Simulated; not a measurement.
# Bi4Se3, r2SCAN: a self-consistent calculation at fixed positions

Program: an electronic-structure code (development build), plane waves with its own PAW datasets. The cell matches entry 9011943 of the Crystallography Open Database, at 1.037 times its volume per atom.

## Input

Lengths are in Å, energies in eV and positions fractional. Keys for the starting density, mixing and convergence are left out.

```yaml
crystal:
  lattice:
    - [2.16081782, 1.24754589, 13.49456537]
    - [-2.16081782, 1.24754589, 13.49456537]
    - [0.0, -2.4951019, 13.49456537]
  atoms:
    - { symbol: Bi, position: [0.1445, 0.1445, 0.1445] }
    - { symbol: Bi, position: [0.8555, 0.8555, 0.8555] }
    - { symbol: Bi, position: [0.287, 0.287, 0.287] }
    - { symbol: Bi, position: [0.713, 0.713, 0.713] }
    - { symbol: Se, position: [0.417, 0.417, 0.417] }
    - { symbol: Se, position: [0.583, 0.583, 0.583] }
    - { symbol: Se, position: [0.0, 0.0, 0.0] }
kpoints:
  mp_grid: { grid: [5, 5, 5], shift: [0.5, 0.5, 0.5] }
magnetization:
  spin_polarized: false
scf:
  occupations: { method: fermi_dirac }
  lower_state_search: "off"
hamiltonian:
  pseudopotentials: { kind: paw }
  xc: r2scan
basis:
  ecutwfc: 500
```

## Result

- Free energy: -66080.6768 eV per cell, -9440.0967 eV per atom (its zero depends on the PAW datasets)
- Energy extrapolated to zero smearing: -66080.6614 eV per cell
- Valence electrons: 108
- k-points at the start of the run: 19
- Spin: not polarised

Electrons near each atom are the smooth valence density's integral over a sphere (radii in Å: Bi 1.40, Se 1.40). The spheres may overlap, only waves up to 11 Å⁻¹ are summed, and the values aren't ionic charges.

| Atom | Electrons |
|---|---|
| Bi 1 | 12.80 |
| Bi 2 | 12.80 |
| Bi 3 | 12.60 |
| Bi 4 | 12.60 |
| Se 5 | 14.91 |
| Se 6 | 14.91 |
| Se 7 | 14.96 |

Long-wave Fourier components of the smooth valence density, as its integral over the cell times exp(-iG·r), in electrons:

| h k l | d, Å | Re | Im |
|---|---|---|---|
| 1 1 1 | 13.495 | 7.53 | 0.00 |
| 2 2 2 | 6.747 | -1.73 | 0.00 |
| 3 3 3 | 4.498 | -11.8 | 0.00 |
| 0 0 1 | 3.727 | -1.54 | 0.00 |
| 0 1 0 | 3.727 | -1.54 | 0.00 |
| 1 0 0 | 3.727 | -1.54 | 0.00 |
| 1 1 0 | 3.680 | 3.05 | 0.00 |
| 0 1 1 | 3.680 | 3.05 | 0.00 |
| 1 0 1 | 3.680 | 3.05 | 0.00 |
| 1 1 2 | 3.510 | -5.19 | 0.00 |
| 1 2 1 | 3.510 | -5.19 | 0.00 |
| 2 1 1 | 3.510 | -5.19 | 0.00 |
| 2 2 1 | 3.397 | 12.7 | 0.00 |
| 1 2 2 | 3.397 | 12.7 | 0.00 |

This state isn't known to be the ground state.
